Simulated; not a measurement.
# Cd8Y4, PBEsol: a self-consistent calculation at fixed positions

Program: an electronic-structure code (development build), plane waves with its own PAW datasets. The cell is strained, with displaced atoms. It was generated, and needn't be a real material.

## Input

Lengths are in Å, energies in eV and positions fractional. Keys for the starting density, mixing and convergence are left out.

```yaml
crystal:
  lattice:
    - [7.550603, 4.437893, 0.018014]
    - [-2.44468, 4.312861, -0.027791]
    - [5.03049, 0.035455, 7.147953]
  atoms:
    - { symbol: Cd, position: [0.031262, 0.629522, 0.249707] }
    - { symbol: Cd, position: [0.546566, 0.142822, 0.240633] }
    - { symbol: Cd, position: [0.315836, 0.400107, 0.743347] }
    - { symbol: Cd, position: [0.785998, 0.848039, 0.747737] }
    - { symbol: Cd, position: [0.189894, 0.17665, 0.279739] }
    - { symbol: Cd, position: [0.713574, 0.669586, 0.254073] }
    - { symbol: Cd, position: [0.485817, 0.853749, 0.755652] }
    - { symbol: Cd, position: [0.92838, 0.374816, 0.768138] }
    - { symbol: "Y", position: [0.023895, 0.969095, 0.967582] }
    - { symbol: "Y", position: [0.49939, 0.525722, 0.992337] }
    - { symbol: "Y", position: [0.260946, 0.73148, 0.518473] }
    - { symbol: "Y", position: [0.759921, 0.229139, 0.503744] }
kpoints:
  mp_grid: { grid: [3, 4, 3], shift: [0.5, 0.5, 0.5] }
magnetization:
  spin_polarized: false
scf:
  occupations: { method: cold, width: 0.0615 }
  lower_state_search: "off"
hamiltonian:
  pseudopotentials: { kind: paw }
  xc: pbesol
basis:
  ecutwfc: 420
```

## Result

- Free energy: -80655.7340 eV per cell, -6721.3112 eV per atom (its zero depends on the PAW datasets)
- Energy extrapolated to zero smearing: -80655.7328 eV per cell
- Valence electrons: 204
- k-points at the start of the run: 18
- Spin: not polarised

Electrons near each atom are the smooth valence density's integral over a sphere (radii in Å: Cd 1.40, Y 1.40). The spheres may overlap, only waves up to 11 Å⁻¹ are summed, and the values aren't ionic charges.

| Atom | Electrons |
|---|---|
| Cd 1 | 18.79 |
| Cd 2 | 18.76 |
| Cd 3 | 18.82 |
| Cd 4 | 18.89 |
| Cd 5 | 18.77 |
| Cd 6 | 18.79 |
| Cd 7 | 18.90 |
| Cd 8 | 18.80 |
| Y 9 | 8.76 |
| Y 10 | 8.77 |
| Y 11 | 8.77 |
| Y 12 | 8.78 |

Long-wave Fourier components of the smooth valence density, as the integral over the cell of the density times exp(-iG·r), in electrons:

| h k l | d, Å | Re | Im |
|---|---|---|---|
| 1 0 1 | 7.475 | -4.40 | -3.90 |
| 1 0 0 | 7.447 | -2.18 | 8.65 |
| 0 0 1 | 7.125 | -1.21 | 3.85 |
| 0 1 -1 | 4.698 | 5.97 | 6.31 |
| 0 1 0 | 4.665 | -7.21 | 6.76 |
| 2 0 1 | 4.378 | -33.5 | -2.53 |
| 1 1 0 | 4.343 | -37.0 | 4.86 |
| 1 -1 1 | 4.285 | -35.0 | -4.94 |
| 1 0 2 | 4.183 | 3.75 | -1.90 |
| 1 0 -1 | 4.168 | 2.38 | 8.68 |
| 2 0 2 | 3.737 | -1.10 | 1.46 |
| 2 0 0 | 3.723 | 2.30 | 0.90 |
| 1 1 -1 | 3.721 | -5.52 | -12.3 |
| 1 1 1 | 3.696 | 7.68 | 9.93 |

This state isn't known to be the ground state.
